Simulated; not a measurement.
# CaMg2As2, a composed functional: a self-consistent calculation at fixed positions

Program: an electronic-structure code (development build), plane waves with its own PAW datasets. The cell is a slab in vacuum. It was generated, and needn't be a real material.

## Input

Lengths are in Å, energies in eV and positions fractional. Keys for the starting density, mixing and convergence are left out.

```yaml
crystal:
  lattice:
    - [8.573147, 0.0, 0.0]
    - [-1.175566, -4.307667, 0.0]
    - [0.0, 0.0, 18.85636982]
  atoms:
    - { symbol: Ca, position: [0.016023, 0.009805, 0.45428319] }
    - { symbol: Mg, position: [0.641652, 0.31009, 0.45619048] }
    - { symbol: Mg, position: [0.373558, 0.715921, 0.45077606] }
    - { symbol: As, position: [0.122253, 0.581114, 0.54922395] }
    - { symbol: As, position: [0.65779, 0.826025, 0.52598289] }
kpoints:
  mp_grid: { grid: [2, 4, 1], shift: [0.5, 0.5, 0.0] }
magnetization:
  spin_polarized: false
scf:
  occupations: { method: fermi_dirac }
  lower_state_search: "off"
hamiltonian:
  pseudopotentials: { kind: paw }
  xc: { exchange: rpbe, correlation: vwn5 }
efield:
  axis: 3
  dipole_correction: true
basis:
  ecutwfc: 420
```

## Result

- Free energy: -15520.0081 eV per cell, -3104.0016 eV per atom (its zero depends on the PAW datasets)
- Energy extrapolated to zero smearing: -15519.9111 eV per cell
- Valence electrons: 60
- k-points at the start of the run: 4
- Spin: not polarised

Electrons near each atom are the smooth valence density's integral over a sphere (radii in Å: Ca 1.40, Mg 1.40, As 1.40). The spheres may overlap, only waves up to 11 Å⁻¹ are summed, and the values aren't ionic charges.

| Atom | Electrons |
|---|---|
| Ca 1 | 8.38 |
| Mg 2 | 8.89 |
| Mg 3 | 8.80 |
| As 4 | 13.79 |
| As 5 | 13.94 |

Long-wave Fourier components of the smooth valence density, as its integral over the cell times exp(-iG·r), in electrons:

| h k l | d, Å | Re | Im |
|---|---|---|---|
| 0 0 1 | 18.856 | -57.0 | -1.36 |
| 0 0 2 | 9.428 | 48.9 | 2.32 |
| 1 0 0 | 8.271 | -1.13 | 1.63 |
| 1 0 1 | 7.574 | 2.09 | 0.92 |
| 1 0 -1 | 7.574 | 0.59 | -4.98 |
| 0 0 3 | 6.285 | -37.2 | -2.75 |
| 1 0 2 | 6.218 | -3.25 | -2.30 |
| 1 0 -2 | 6.218 | -0.60 | 8.49 |
| 1 0 3 | 5.004 | 4.29 | 2.47 |
| 1 0 -3 | 5.004 | 1.16 | -11.5 |
| 0 0 4 | 4.714 | 24.1 | 2.74 |
| 1 -1 0 | 4.314 | -7.14 | 13.3 |
| 0 1 0 | 4.308 | -2.64 | 16.8 |
| 1 -1 1 | 4.205 | 4.05 | -14.9 |

This state isn't known to be the ground state.
